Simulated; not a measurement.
# Rh3Dy, PBEsol: a self-consistent calculation at fixed positions

Program: an electronic-structure code (development build), plane waves with its own PAW datasets. The cell is a known structure type with other elements put in, then strained and with its atoms displaced. It was generated, and needn't be a real material.

## Input

Lengths are in Å, energies in eV and positions fractional. Keys for the starting density, mixing and convergence are left out.

```yaml
crystal:
  lattice:
    - [3.982539, -0.037432, -0.013425]
    - [-0.037432, 4.028305, 0.02331]
    - [-0.013425, 0.02331, 3.954396]
  symmetry: { detect: false, time_reversal: true }
  atoms:
    - { symbol: Rh, position: [0.019854, 0.474668, 0.456422], spin: 1.0 }
    - { symbol: Rh, position: [0.458782, 0.011036, 0.523578], spin: 1.0 }
    - { symbol: Rh, position: [0.525216, 0.473023, 0.072789], spin: 1.0 }
    - { symbol: Dy, position: [0.942109, 0.030231, 0.948797], spin: 5.0 }
kpoints:
  mp_grid: { grid: [5, 5, 5], shift: [0.5, 0.0, 0.0] }
magnetization:
  spin_polarized: true
scf:
  occupations: { method: fermi_dirac }
  lower_state_search: "off"
hamiltonian:
  pseudopotentials: { kind: paw }
  xc: pbesol
basis:
  ecutwfc: 420
```

## Result

- Free energy: -29513.2751 eV per cell, -7378.3188 eV per atom (its zero depends on the PAW datasets)
- Energy extrapolated to zero smearing: -29513.1283 eV per cell
- Valence electrons: 71
- k-points at the start of the run: 63
- Spin: collinear
- Total spin moment of the cell: about 5.4 μB

Electrons near each atom are the smooth valence density's integral over a sphere (radii in Å: Rh 1.40, Dy 1.40). The spheres may overlap, only waves up to 11 Å⁻¹ are summed, and the values aren't ionic charges. The spin moments are the program's own, from other spheres that don't overlap.

| Atom | Electrons | Spin moment, μB |
|---|---|---|
| Rh 1 | 16.47 | 0.12 |
| Rh 2 | 16.44 | 0.15 |
| Rh 3 | 16.49 | 0.14 |
| Dy 4 | 18.31 | 4.91 |

Long-wave Fourier components of the smooth valence density, as its integral over the cell times exp(-iG·r), in electrons:

| h k l | d, Å | Re | Im |
|---|---|---|---|
| 0 1 0 | 4.028 | 2.11 | -8.03 |
| 1 0 0 | 3.982 | 1.52 | 2.47 |
| 0 0 1 | 3.954 | 0.54 | -2.53 |
| 1 -1 0 | 2.858 | 0.42 | 2.63 |
| 0 1 1 | 2.838 | 1.46 | 11.0 |
| 1 0 -1 | 2.815 | 2.24 | 5.48 |
| 1 1 0 | 2.806 | 1.84 | -0.09 |
| 0 1 -1 | 2.805 | 2.19 | -13.7 |
| 1 0 1 | 2.797 | 1.06 | 13.0 |
| 1 -1 -1 | 2.331 | 32.2 | 2.78 |
| 1 -1 1 | 2.302 | 28.1 | 3.24 |
| 1 1 1 | 2.292 | 31.7 | 4.01 |
| 1 1 -1 | 2.284 | 32.3 | 2.94 |
| 0 2 0 | 2.014 | 27.3 | 0.22 |

This state isn't known to be the ground state. An open f shell has many self-consistent states, and a run often ends in a higher one.
